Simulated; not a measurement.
# Sc2Sb2, PBE: a self-consistent calculation at fixed positions

Program: an electronic-structure code (development build), plane waves with its own PAW datasets. The cell is disordered. It was generated, and needn't be a real material.

## Input

Lengths are in Å, energies in eV and positions fractional. Keys for the starting density, mixing and convergence are left out.

```yaml
crystal:
  lattice:
    - [5.088194, 0.525039, -1.068354]
    - [0.09816, 4.766701, 0.206318]
    - [-0.202593, 0.255416, 4.614451]
  atoms:
    - { symbol: Sc, position: [0.003823, 0.632239, 0.518798] }
    - { symbol: Sc, position: [0.592243, 0.536607, 0.924661] }
    - { symbol: Sb, position: [0.519196, 0.085526, 0.401711] }
    - { symbol: Sb, position: [0.029782, 0.043825, 0.983373] }
kpoints:
  mp_grid: { grid: [4, 4, 4], shift: [0.0, 0.0, 0.0] }
magnetization:
  spin_polarized: false
scf:
  occupations: { method: fermi_dirac }
  lower_state_search: "off"
hamiltonian:
  pseudopotentials: { kind: paw }
  xc: pbe
basis:
  ecutwfc: 420
```

## Result

- Free energy: -17241.6356 eV per cell, -4310.4089 eV per atom (its zero depends on the PAW datasets)
- Energy extrapolated to zero smearing: -17241.5586 eV per cell
- Valence electrons: 52
- k-points at the start of the run: 36
- Spin: not polarised

Electrons near each atom are the smooth valence density's integral over a sphere (radii in Å: Sc 1.40, Sb 1.40). The spheres may overlap, only waves up to 11 Å⁻¹ are summed, and the values aren't ionic charges.

| Atom | Electrons |
|---|---|
| Sc 1 | 9.43 |
| Sc 2 | 9.40 |
| Sb 3 | 13.11 |
| Sb 4 | 13.14 |

Long-wave Fourier components of the smooth valence density, as the integral over the cell of the density times exp(-iG·r), in electrons:

| h k l | d, Å | Re | Im |
|---|---|---|---|
| 1 0 0 | 5.022 | 1.30 | 3.77 |
| 0 1 0 | 4.703 | 7.63 | -1.09 |
| 0 0 1 | 4.452 | 1.21 | -0.73 |
| 1 0 -1 | 3.854 | 6.80 | -4.37 |
| 1 1 0 | 3.700 | 1.34 | 1.96 |
| 0 1 1 | 3.464 | -2.89 | -9.93 |
| 1 -1 0 | 3.216 | 2.46 | -10.2 |
| 0 1 -1 | 3.043 | 4.64 | 4.75 |
| 1 -1 -1 | 2.987 | 25.4 | -1.48 |
| 1 0 1 | 2.976 | 4.46 | 5.04 |
| 1 1 -1 | 2.975 | 16.3 | -23.3 |
| 1 1 1 | 2.732 | 24.5 | -9.85 |
| 2 0 0 | 2.511 | 21.7 | -9.62 |
| 2 0 -1 | 2.473 | -3.81 | -3.42 |

This state isn't known to be the ground state.
